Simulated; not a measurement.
# NaFeZr2F11, PBE: a self-consistent calculation at fixed positions

Program: an electronic-structure code (development build), plane waves with its own PAW datasets. The cell is strained, with displaced atoms. It was generated, and needn't be a real material.

## Input

Lengths are in Å, energies in eV and positions fractional. Keys for the starting density, mixing and convergence are left out.

```yaml
crystal:
  lattice:
    - [4.549974, 3.370984, 0.000747]
    - [4.547266, -3.367337, -5.8e-05]
    - [3.437333, 0.000547, -6.97305]
  atoms:
    - { symbol: Na, position: [0.007721, 0.998678, 0.987463] }
    - { symbol: Fe, position: [0.003654, 0.995746, 0.501466] }
    - { symbol: Zr, position: [0.509598, 0.486848, 0.757517] }
    - { symbol: Zr, position: [0.496264, 0.507178, 0.244113] }
    - { symbol: F, position: [0.505432, 0.470187, 0.509278] }
    - { symbol: F, position: [0.338078, 0.676745, 0.00774] }
    - { symbol: F, position: [0.697907, 0.309896, 0.008154] }
    - { symbol: F, position: [0.200902, 0.278479, 0.350605] }
    - { symbol: F, position: [0.726727, 0.715712, 0.663006] }
    - { symbol: F, position: [0.273555, 0.250751, 0.906892] }
    - { symbol: F, position: [0.701698, 0.75282, 0.130747] }
    - { symbol: F, position: [0.215487, 0.813783, 0.67081] }
    - { symbol: F, position: [0.161879, 0.784268, 0.300385] }
    - { symbol: F, position: [0.790946, 0.183936, 0.322745] }
    - { symbol: F, position: [0.813808, 0.251996, 0.682801] }
kpoints:
  mp_grid: { grid: [4, 4, 3], shift: [0.5, 0.5, 0.5] }
magnetization:
  spin_polarized: false
scf:
  occupations: { method: fermi_dirac }
  lower_state_search: "off"
hamiltonian:
  pseudopotentials: { kind: paw }
  xc: pbe
basis:
  ecutwfc: 420
```

## Result

- Free energy: -23241.6989 eV per cell, -1549.4466 eV per atom (its zero depends on the PAW datasets)
- Energy extrapolated to zero smearing: -23241.6539 eV per cell
- Valence electrons: 126
- k-points at the start of the run: 24
- Spin: not polarised

Electrons near each atom are the smooth valence density's integral over a sphere (radii in Å: Na 1.40, Fe 1.40, Zr 1.40, F 0.96). The spheres may overlap, only waves up to 11 Å⁻¹ are summed, and the values aren't ionic charges.

| Atom | Electrons |
|---|---|
| Na 1 | 8.48 |
| Fe 2 | 15.62 |
| Zr 3 | 10.89 |
| Zr 4 | 10.41 |
| F 5 | 6.83 |
| F 6 | 6.75 |
| F 7 | 6.73 |
| F 8 | 6.71 |
| F 9 | 6.80 |
| F 10 | 6.75 |
| F 11 | 6.78 |
| F 12 | 6.74 |
| F 13 | 6.71 |
| F 14 | 6.72 |
| F 15 | 6.78 |

Long-wave Fourier components of the smooth valence density, as its integral over the cell times exp(-iG·r), in electrons:

| h k l | d, Å | Re | Im |
|---|---|---|---|
| 0 0 1 | 6.973 | -7.13 | -0.83 |
| 1 0 0 | 5.198 | -0.70 | 0.79 |
| 0 1 0 | 5.194 | -3.48 | -1.58 |
| 1 0 1 | 4.877 | -14.5 | -3.04 |
| 0 1 1 | 4.874 | -6.67 | -0.71 |
| 1 1 1 | 4.492 | -6.00 | 0.45 |
| 1 1 0 | 4.080 | 53.6 | -4.62 |
| 1 0 -1 | 3.699 | -8.60 | 1.10 |
| 0 1 -1 | 3.696 | -6.24 | 1.71 |
| 1 1 2 | 3.532 | 2.70 | -0.81 |
| 0 0 2 | 3.487 | 5.29 | -2.05 |
| 1 -1 0 | 3.369 | 33.2 | 0.14 |
| 1 0 2 | 3.367 | 34.2 | 1.89 |
| 0 1 2 | 3.366 | 41.2 | -2.02 |

This state isn't known to be the ground state.
